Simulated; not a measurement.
# Ho2Se4Li2, PBE: a self-consistent calculation at fixed positions

Program: an electronic-structure code (development build), plane waves with its own PAW datasets. The cell is a known structure type with other elements put in, at an estimated volume. It was generated, and needn't be a real material.

## Input

Lengths are in Å, energies in eV and positions fractional. Keys for the starting density, mixing and convergence are left out.

```yaml
crystal:
  lattice:
    - [0.0, 6.84172824, 0.0]
    - [3.95007435, 0.0, 0.0]
    - [0.0, -2.28057308, 6.60513787]
  atoms:
    - { symbol: Ho, position: [0.0, 0.0, 0.0], spin: 4.0 }
    - { symbol: Ho, position: [0.5, 0.5, 0.0], spin: -4.0 }
    - { symbol: Se, position: [0.25749, 0.0, 0.77247] }
    - { symbol: Se, position: [0.75749, 0.5, 0.77247] }
    - { symbol: Se, position: [0.24251, 0.5, 0.22753] }
    - { symbol: Se, position: [0.74251, 0.0, 0.22753] }
    - { symbol: Li, position: [0.0, 0.5, 0.5] }
    - { symbol: Li, position: [0.5, 0.0, 0.5] }
kpoints:
  mp_grid: { grid: [3, 5, 3], shift: [0.0, 0.5, 0.5] }
magnetization:
  spin_polarized: true
scf:
  occupations: { method: gaussian, width: 0.1888 }
hamiltonian:
  pseudopotentials: { kind: paw }
  xc: pbe
basis:
  ecutwfc: 420
```

## Result

- Free energy: -44936.6775 eV per cell, -5617.0847 eV per atom (its zero depends on the PAW datasets)
- Energy extrapolated to zero smearing: -44936.6772 eV per cell
- Valence electrons: 112
- k-points at the start of the run: 15
- Spin: collinear
- Total spin moment of the cell: about 0.0 μB

Electrons near each atom are the smooth valence density's integral over a sphere (radii in Å: Ho 1.40, Se 1.40, Li 1.40). The spheres may overlap, only waves up to 11 Å⁻¹ are summed, and the values aren't ionic charges. The spin moments are the program's own, from other spheres that don't overlap.

| Atom | Electrons | Spin moment, μB |
|---|---|---|
| Ho 1 | 19.00 | 3.77 |
| Ho 2 | 19.00 | -3.77 |
| Se 3 | 15.21 | -0.01 |
| Se 4 | 15.21 | 0.01 |
| Se 5 | 15.21 | 0.01 |
| Se 6 | 15.21 | -0.01 |
| Li 7 | 2.38 | 0.00 |
| Li 8 | 2.38 | 0.00 |

Long-wave Fourier components of the smooth valence density, as its integral over the cell times exp(-iG·r), in electrons:

| h k l | d, Å | Re | Im |
|---|---|---|---|
| 0 0 1 | 6.605 | 40.6 | 0.00 |
| 1 1 0 | 3.371 | 22.9 | 0.00 |
| 1 -1 0 | 3.371 | 22.9 | 0.00 |
| 2 0 -1 | 3.371 | 22.9 | 0.00 |
| 0 0 2 | 3.303 | -12.1 | 0.00 |
| 2 0 0 | 3.233 | -13.7 | 0.00 |
| 1 1 -1 | 3.233 | -13.7 | 0.00 |
| 1 -1 -1 | 3.233 | -13.7 | 0.00 |
| 1 1 1 | 2.815 | 70.3 | 0.00 |
| 1 -1 1 | 2.815 | 70.3 | 0.00 |
| 2 0 -2 | 2.815 | 70.3 | 0.00 |
| 2 0 1 | 2.590 | 11.5 | 0.00 |
| 1 1 -2 | 2.590 | 11.5 | 0.00 |
| 1 -1 -2 | 2.590 | 11.5 | 0.00 |

This state isn't known to be the ground state. An open f shell has many self-consistent states, and a run often ends in a higher one.
